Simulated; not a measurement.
# Bi2Ag2Eu2Al2B2O6, r2SCAN: a self-consistent calculation at fixed positions

Program: an electronic-structure code (development build), plane waves with its own PAW datasets. The cell is a stack of two films. It was generated, and needn't be a real material.

## Input

Lengths are in Å, energies in eV and positions fractional. Keys for the starting density, mixing and convergence are left out.

```yaml
crystal:
  lattice:
    - [4.609894, 0.000626, 0.047141]
    - [-2.305546, -4.512138, 0.064714]
    - [0.128766, -0.250755, 12.555304]
  atoms:
    - { symbol: Bi, position: [0.468317, 0.75258, 0.549491] }
    - { symbol: Bi, position: [0.122548, 0.056305, 0.228594] }
    - { symbol: Ag, position: [0.46149, 0.725802, 0.241634] }
    - { symbol: Ag, position: [0.148941, 0.066574, 0.550156] }
    - { symbol: Eu, position: [0.821676, 0.41787, 0.395991] }
    - { symbol: Eu, position: [0.835876, 0.417197, 0.070502] }
    - { symbol: Al, position: [0.707416, 0.451004, 0.66658] }
    - { symbol: Al, position: [0.981516, 0.039698, 0.834518] }
    - { symbol: B, position: [0.355261, 0.726957, 0.750752] }
    - { symbol: B, position: [0.614461, 0.353421, 0.897072] }
    - { symbol: O, position: [0.061327, 0.883065, 0.955376] }
    - { symbol: O, position: [0.002637, 0.726146, 0.750035] }
    - { symbol: O, position: [0.524732, 0.831569, 0.837049] }
    - { symbol: O, position: [0.924828, 0.218402, 0.697842] }
    - { symbol: O, position: [0.948525, 0.340071, 0.901938] }
    - { symbol: O, position: [0.475908, 0.268505, 0.803325] }
kpoints:
  mp_grid: { grid: [5, 4, 2], shift: [0.0, 0.5, 0.5] }
magnetization:
  spin_polarized: false
scf:
  occupations: { method: fermi_dirac, width: 0.0101 }
  lower_state_search: standard
hamiltonian:
  pseudopotentials: { kind: paw }
  xc: r2scan
basis:
  ecutwfc: 500
```

## Result

- Free energy: -62384.9491 eV per cell, -3899.0593 eV per atom (its zero depends on the PAW datasets)
- Energy extrapolated to zero smearing: -62384.9446 eV per cell
- Valence electrons: 150
- k-points at the start of the run: 20
- Spin: not polarised

Electrons near each atom are the smooth valence density's integral over a sphere (radii in Å: Bi 1.40, Ag 1.40, Eu 1.40, Al 1.40, B 1.15, O 0.95). The spheres may overlap, only waves up to 11 Å⁻¹ are summed, and the values aren't ionic charges.

| Atom | Electrons |
|---|---|
| Bi 1 | 13.05 |
| Bi 2 | 13.01 |
| Ag 3 | 18.13 |
| Ag 4 | 18.16 |
| Eu 5 | 14.68 |
| Eu 6 | 14.73 |
| Al 7 | 2.90 |
| Al 8 | 3.70 |
| B 9 | 3.74 |
| B 10 | 3.84 |
| O 11 | 5.59 |
| O 12 | 5.84 |
| O 13 | 5.93 |
| O 14 | 5.70 |
| O 15 | 5.81 |
| O 16 | 5.97 |

Long-wave Fourier components of the smooth valence density, as its integral over the cell times exp(-iG·r), in electrons:

| h k l | d, Å | Re | Im |
|---|---|---|---|
| 0 0 1 | 12.546 | -10.6 | -2.90 |
| 0 0 2 | 6.273 | -6.35 | -3.88 |
| 0 1 0 | 4.509 | 2.55 | 1.93 |
| 0 1 1 | 4.298 | -5.06 | 4.59 |
| 0 1 -1 | 4.191 | -16.5 | -11.6 |
| 0 0 3 | 4.182 | -17.8 | 20.9 |
| 1 -1 0 | 4.106 | -6.02 | -2.10 |
| 1 0 0 | 4.103 | 10.9 | -0.98 |
| 1 0 1 | 3.942 | 6.72 | 16.6 |
| 1 -1 1 | 3.902 | -7.28 | -4.25 |
| 1 -1 -1 | 3.902 | -15.3 | -6.40 |
| 1 0 -1 | 3.858 | 3.39 | 7.48 |
| 0 1 2 | 3.732 | 0.18 | -22.9 |
| 0 1 -2 | 3.595 | -6.06 | -1.45 |

This state isn't known to be the ground state.
